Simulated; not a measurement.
# Co4O6, a composed functional: a self-consistent calculation at fixed positions

Program: an electronic-structure code (development build), plane waves with its own PAW datasets. The cell is a known structure type with other elements put in, at an estimated volume. It was generated, and needn't be a real material.

## Input

Lengths are in Å, energies in eV and positions fractional. Keys for the starting density, mixing and convergence are left out.

```yaml
crystal:
  lattice:
    - [2.411133, 4.176205, 0.0]
    - [-2.411133, 4.176205, 0.0]
    - [0.0, -2.784136, 4.41302]
  atoms:
    - { symbol: Co, position: [0.3472, 0.3472, 0.0416], spin: 3.0 }
    - { symbol: Co, position: [0.1528, 0.1528, 0.4584], spin: 3.0 }
    - { symbol: Co, position: [0.6528, 0.6528, 0.9584], spin: 3.0 }
    - { symbol: Co, position: [0.8472, 0.8472, 0.5416], spin: 3.0 }
    - { symbol: O, position: [0.5586, 0.9414, 0.75] }
    - { symbol: O, position: [0.25, 0.5586, 0.75] }
    - { symbol: O, position: [0.9414, 0.25, 0.75] }
    - { symbol: O, position: [0.4414, 0.0586, 0.25] }
    - { symbol: O, position: [0.75, 0.4414, 0.25] }
    - { symbol: O, position: [0.0586, 0.75, 0.25] }
kpoints:
  mp_grid: { grid: [5, 5, 4], shift: [0.0, 0.0, 0.5] }
magnetization:
  spin_polarized: true
scf:
  occupations: { method: fermi_dirac }
hamiltonian:
  pseudopotentials: { kind: paw }
  xc: { exchange: r2scan, correlation: pbesol }
basis:
  ecutwfc: 500
```

## Result

- Free energy: -23961.4530 eV per cell, -2396.1453 eV per atom (its zero depends on the PAW datasets)
- Energy extrapolated to zero smearing: -23961.4526 eV per cell
- Valence electrons: 104
- k-points at the start of the run: 30
- Spin: collinear, with every site's spin moment under 0.01 μB

Electrons near each atom are the smooth valence density's integral over a sphere (radii in Å: Co 1.39, O 0.95). The spheres may overlap, only waves up to 11 Å⁻¹ are summed, and the values aren't ionic charges.

| Atom | Electrons |
|---|---|
| Co 1 | 17.63 |
| Co 2 | 17.63 |
| Co 3 | 17.63 |
| Co 4 | 17.63 |
| O 5 | 5.76 |
| O 6 | 5.76 |
| O 7 | 5.76 |
| O 8 | 5.76 |
| O 9 | 5.76 |
| O 10 | 5.76 |

Long-wave Fourier components of the smooth valence density, as its integral over the cell times exp(-iG·r), in electrons:

| h k l | d, Å | Re | Im |
|---|---|---|---|
| 0 1 -1 | 3.532 | -20.9 | 0.00 |
| 1 0 -1 | 3.532 | -20.9 | 0.00 |
| 1 1 0 | 3.532 | -20.9 | 0.00 |
| 1 1 -2 | 2.594 | -32.9 | 0.00 |
| 0 1 1 | 2.594 | -32.9 | 0.00 |
| 1 0 1 | 2.594 | -32.9 | 0.00 |
| 1 2 -1 | 2.411 | 33.0 | 0.00 |
| 1 -1 0 | 2.411 | 33.0 | 0.00 |
| 2 1 -1 | 2.411 | 33.0 | 0.00 |
| 0 0 2 | 2.207 | 15.4 | 0.00 |
| 1 2 -2 | 2.116 | 16.5 | 0.00 |
| 2 1 -2 | 2.116 | -16.5 | 0.00 |
| 1 2 0 | 2.116 | -16.5 | 0.00 |
| 1 -1 1 | 2.116 | -16.5 | 0.00 |

This state isn't known to be the ground state.
